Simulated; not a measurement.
# Mg15S16, r2SCAN: a self-consistent calculation at fixed positions

Program: an electronic-structure code (development build), plane waves with its own PAW datasets. The cell is a crystal's, with a point defect. It was generated, and needn't be a real material.

## Input

Lengths are in Å, energies in eV and positions fractional. Keys for the starting density, mixing and convergence are left out.

```yaml
crystal:
  lattice:
    - [-5.16152004, 5.16152004, 5.16152004]
    - [5.16152004, -5.16152004, 5.16152004]
    - [5.16152004, 5.16152004, -5.16152004]
  atoms:
    - { symbol: Mg, position: [0.0, 0.25, 0.75] }
    - { symbol: Mg, position: [0.0, 0.5, 0.5] }
    - { symbol: Mg, position: [0.0, 0.75, 0.25] }
    - { symbol: Mg, position: [0.25, 0.0, 0.75] }
    - { symbol: Mg, position: [0.25, 0.25, 0.5] }
    - { symbol: Mg, position: [0.25, 0.5, 0.25] }
    - { symbol: Mg, position: [0.25, 0.75, 0.0] }
    - { symbol: Mg, position: [0.5, 0.0, 0.5] }
    - { symbol: Mg, position: [0.5, 0.25, 0.25] }
    - { symbol: Mg, position: [0.5, 0.5, 0.0] }
    - { symbol: Mg, position: [0.5, 0.75, 0.75] }
    - { symbol: Mg, position: [0.75, 0.0, 0.25] }
    - { symbol: Mg, position: [0.75, 0.25, 0.0] }
    - { symbol: Mg, position: [0.75, 0.5, 0.75] }
    - { symbol: Mg, position: [0.75, 0.75, 0.5] }
    - { symbol: S, position: [0.5, 0.5, 0.5] }
    - { symbol: S, position: [0.5, 0.75, 0.25] }
    - { symbol: S, position: [0.5, 0.0, 0.0] }
    - { symbol: S, position: [0.5, 0.25, 0.75] }
    - { symbol: S, position: [0.75, 0.5, 0.25] }
    - { symbol: S, position: [0.751312267, 0.751312267, 0.0], spin: 0.1667 }
    - { symbol: S, position: [0.751312267, 0.0, 0.751312267], spin: 0.1667 }
    - { symbol: S, position: [0.75, 0.25, 0.5] }
    - { symbol: S, position: [0.0, 0.5, 0.0] }
    - { symbol: S, position: [0.0, 0.751312267, 0.751312267], spin: 0.1667 }
    - { symbol: S, position: [0.0, 0.0, 0.5] }
    - { symbol: S, position: [0.0, 0.248687733, 0.248687733], spin: 0.1667 }
    - { symbol: S, position: [0.25, 0.5, 0.75] }
    - { symbol: S, position: [0.25, 0.75, 0.5] }
    - { symbol: S, position: [0.248687733, 0.0, 0.248687733], spin: 0.1667 }
    - { symbol: S, position: [0.248687733, 0.248687733, 0.0], spin: 0.1667 }
kpoints:
  mp_grid: { grid: [3, 3, 3], shift: [0.0, 0.0, 0.0] }
magnetization:
  spin_polarized: true
scf:
  occupations: { method: gaussian, width: 0.0217 }
hamiltonian:
  pseudopotentials: { kind: paw }
  xc: r2scan
basis:
  ecutwfc: 500
total_charge: -1
```

## Result

- Free energy: -43430.4791 eV per cell, -1400.9832 eV per atom (its zero depends on the PAW datasets)
- Energy extrapolated to zero smearing: -43430.4777 eV per cell
- Valence electrons: 247
- k-points at the start of the run: 4
- Spin: collinear, with every site's spin moment under 0.01 μB

Electrons near each atom are the smooth valence density's integral over a sphere (radii in Å: Mg 1.40, S 1.32). The spheres may overlap, only waves up to 11 Å⁻¹ are summed, and the values aren't ionic charges.

| Atom | Electrons |
|---|---|
| Mg 1 | 8.99 |
| Mg 2 | 9.01 |
| Mg 3 | 8.99 |
| Mg 4 | 8.99 |
| Mg 5 | 8.99 |
| Mg 6 | 8.99 |
| Mg 7 | 8.99 |
| Mg 8 | 9.01 |
| Mg 9 | 8.99 |
| Mg 10 | 9.01 |
| Mg 11 | 8.99 |
| Mg 12 | 8.99 |
| Mg 13 | 8.99 |
| Mg 14 | 8.99 |
| Mg 15 | 8.99 |
| S 16 | 5.54 |
| S 17 | 5.54 |
| S 18 | 5.54 |
| S 19 | 5.54 |
| S 20 | 5.54 |
| S 21 | 5.46 |
| S 22 | 5.46 |
| S 23 | 5.54 |
| S 24 | 5.54 |
| S 25 | 5.46 |
| S 26 | 5.54 |
| S 27 | 5.46 |
| S 28 | 5.54 |
| S 29 | 5.54 |
| S 30 | 5.46 |
| S 31 | 5.46 |

Long-wave Fourier components of the smooth valence density, as its integral over the cell times exp(-iG·r), in electrons:

| h k l | d, Å | Re | Im |
|---|---|---|---|
| 1 0 -1 | 7.300 | -8.85 | 0.00 |
| 1 -1 0 | 7.300 | -8.85 | 0.00 |
| 0 0 1 | 7.300 | -8.85 | 0.00 |
| 0 1 0 | 7.300 | -8.85 | 0.00 |
| 0 1 -1 | 7.300 | -8.85 | 0.00 |
| 1 0 0 | 7.300 | -8.85 | 0.00 |
| 1 -1 -1 | 5.162 | -8.26 | 0.00 |
| 1 1 -1 | 5.162 | -8.26 | 0.00 |
| 1 -1 1 | 5.162 | -8.26 | 0.00 |
| 1 1 -2 | 4.214 | -7.94 | 0.00 |
| 2 0 -1 | 4.214 | -7.94 | 0.00 |
| 2 -1 0 | 4.214 | -7.94 | 0.00 |
| 2 -1 -1 | 4.214 | -7.94 | 0.00 |
| 0 1 1 | 4.214 | -7.94 | 0.00 |

This state isn't known to be the ground state.
